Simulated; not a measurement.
# BiAgRb2Cl6, PBE: a self-consistent calculation at fixed positions

Program: an electronic-structure code (development build), plane waves with its own PAW datasets. The cell is a known structure type with other elements put in, then strained and with its atoms displaced. It was generated, and needn't be a real material.

## Input

Lengths are in Å, energies in eV and positions fractional. Keys for the starting density, mixing and convergence are left out.

```yaml
crystal:
  lattice:
    - [0.021386, 5.626307, 5.541943]
    - [5.409266, 0.013546, 5.549783]
    - [5.514191, 5.739072, -0.091379]
  atoms:
    - { symbol: Bi, position: [0.995739, 0.004149, 0.998084] }
    - { symbol: Ag, position: [0.504952, 0.497612, 0.49613] }
    - { symbol: Rb, position: [0.759118, 0.749335, 0.748608] }
    - { symbol: Rb, position: [0.257141, 0.238633, 0.254066] }
    - { symbol: Cl, position: [0.747966, 0.750673, 0.250183] }
    - { symbol: Cl, position: [0.25453, 0.241229, 0.754651] }
    - { symbol: Cl, position: [0.252887, 0.755768, 0.743923] }
    - { symbol: Cl, position: [0.738251, 0.254214, 0.249475] }
    - { symbol: Cl, position: [0.75709, 0.252517, 0.752297] }
    - { symbol: Cl, position: [0.248238, 0.750772, 0.248036] }
kpoints:
  mp_grid: { grid: [3, 3, 3], shift: [0.0, 0.5, 0.5] }
magnetization:
  spin_polarized: false
scf:
  occupations: { method: fermi_dirac }
  lower_state_search: "off"
hamiltonian:
  pseudopotentials: { kind: paw }
  xc: pbe
basis:
  ecutwfc: 420
```

## Result

- Free energy: -33011.7355 eV per cell, -3301.1735 eV per atom (its zero depends on the PAW datasets)
- Energy extrapolated to zero smearing: -33011.7355 eV per cell
- Valence electrons: 94
- k-points at the start of the run: 14
- Spin: not polarised

Electrons near each atom are the smooth valence density's integral over a sphere (radii in Å: Bi 1.40, Ag 1.40, Rb 1.40, Cl 1.28). The spheres may overlap, only waves up to 11 Å⁻¹ are summed, and the values aren't ionic charges.

| Atom | Electrons |
|---|---|
| Bi 1 | 12.50 |
| Ag 2 | 17.80 |
| Rb 3 | 7.41 |
| Rb 4 | 7.41 |
| Cl 5 | 6.17 |
| Cl 6 | 6.17 |
| Cl 7 | 6.18 |
| Cl 8 | 6.19 |
| Cl 9 | 6.17 |
| Cl 10 | 6.16 |

Long-wave Fourier components of the smooth valence density, as its integral over the cell times exp(-iG·r), in electrons:

| h k l | d, Å | Re | Im |
|---|---|---|---|
| 0 0 1 | 6.551 | -4.76 | -0.29 |
| 1 1 1 | 6.410 | -4.05 | 0.00 |
| 0 1 0 | 6.387 | -3.81 | -0.52 |
| 1 0 0 | 6.379 | -5.04 | 0.81 |
| 1 0 1 | 5.674 | 26.6 | 1.68 |
| 1 1 0 | 5.590 | 26.5 | -0.65 |
| 0 1 1 | 5.449 | 26.3 | 0.20 |
| 0 1 -1 | 4.017 | 26.1 | -0.81 |
| 1 1 2 | 3.975 | 26.0 | 0.19 |
| 2 1 1 | 3.948 | 25.8 | 0.16 |
| 1 0 -1 | 3.932 | 25.8 | -1.43 |
| 1 -1 0 | 3.887 | 25.6 | -1.94 |
| 1 2 1 | 3.874 | 25.6 | -0.10 |
| 1 0 2 | 3.447 | -4.63 | 0.19 |

This state isn't known to be the ground state.
